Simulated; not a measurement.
# Pd5ZnAu, r2SCAN: a self-consistent calculation at fixed positions

Program: an electronic-structure code (development build), plane waves with its own PAW datasets. The cell is a known structure type with other elements put in, at an estimated volume. It was generated, and needn't be a real material.

## Input

Lengths are in Å, energies in eV and positions fractional. Keys for the starting density, mixing and convergence are left out.

```yaml
crystal:
  lattice:
    - [3.800977, 0.0, 0.0]
    - [0.0, 3.800977, 0.0]
    - [0.0, 0.0, 6.675853]
  atoms:
    - { symbol: Pd, position: [0.5, 0.0, 0.7262] }
    - { symbol: Pd, position: [0.0, 0.5, 0.7262] }
    - { symbol: Pd, position: [0.5, 0.0, 0.2738] }
    - { symbol: Pd, position: [0.0, 0.5, 0.2738] }
    - { symbol: Pd, position: [0.0, 0.0, 0.0] }
    - { symbol: Zn, position: [0.5, 0.5, 0.0] }
    - { symbol: Au, position: [0.0, 0.0, 0.5] }
kpoints:
  mp_grid: { grid: [5, 5, 3], shift: [0.0, 0.0, 0.0] }
magnetization:
  spin_polarized: false
scf:
  occupations: { method: tetrahedron }
  lower_state_search: "off"
hamiltonian:
  pseudopotentials: { kind: paw }
  xc: r2scan
basis:
  ecutwfc: 500
```

## Result

- Free energy: -51415.8049 eV per cell, -7345.1150 eV per atom (its zero depends on the PAW datasets)
- Valence electrons: 121
- k-points at the start of the run: 12
- Spin: not polarised

Electrons near each atom are the smooth valence density's integral over a sphere (radii in Å: Pd 1.40, Zn 1.40, Au 1.40). The spheres may overlap, only waves up to 11 Å⁻¹ are summed, and the values aren't ionic charges.

| Atom | Electrons |
|---|---|
| Pd 1 | 17.76 |
| Pd 2 | 17.76 |
| Pd 3 | 17.76 |
| Pd 4 | 17.76 |
| Pd 5 | 17.68 |
| Zn 6 | 11.61 |
| Au 7 | 18.78 |

Long-wave Fourier components of the smooth valence density, as its integral over the cell times exp(-iG·r), in electrons:

| h k l | d, Å | Re | Im |
|---|---|---|---|
| 0 0 1 | 6.676 | 0.55 | 0.00 |
| 0 1 0 | 3.801 | 18.0 | 0.00 |
| 1 0 0 | 3.801 | 18.0 | 0.00 |
| 0 0 2 | 3.338 | -13.9 | 0.00 |
| 0 1 1 | 3.303 | -8.97 | 0.00 |
| 0 1 -1 | 3.303 | -8.97 | 0.00 |
| 1 0 1 | 3.303 | -8.97 | 0.00 |
| 1 0 -1 | 3.303 | -8.97 | 0.00 |
| 1 1 0 | 2.688 | -13.4 | 0.00 |
| 1 -1 0 | 2.688 | -13.4 | 0.00 |
| 0 1 2 | 2.508 | 12.1 | 0.00 |
| 0 1 -2 | 2.508 | 12.1 | 0.00 |
| 1 0 2 | 2.508 | 12.1 | 0.00 |
| 1 0 -2 | 2.508 | 12.1 | 0.00 |

This state isn't known to be the ground state.
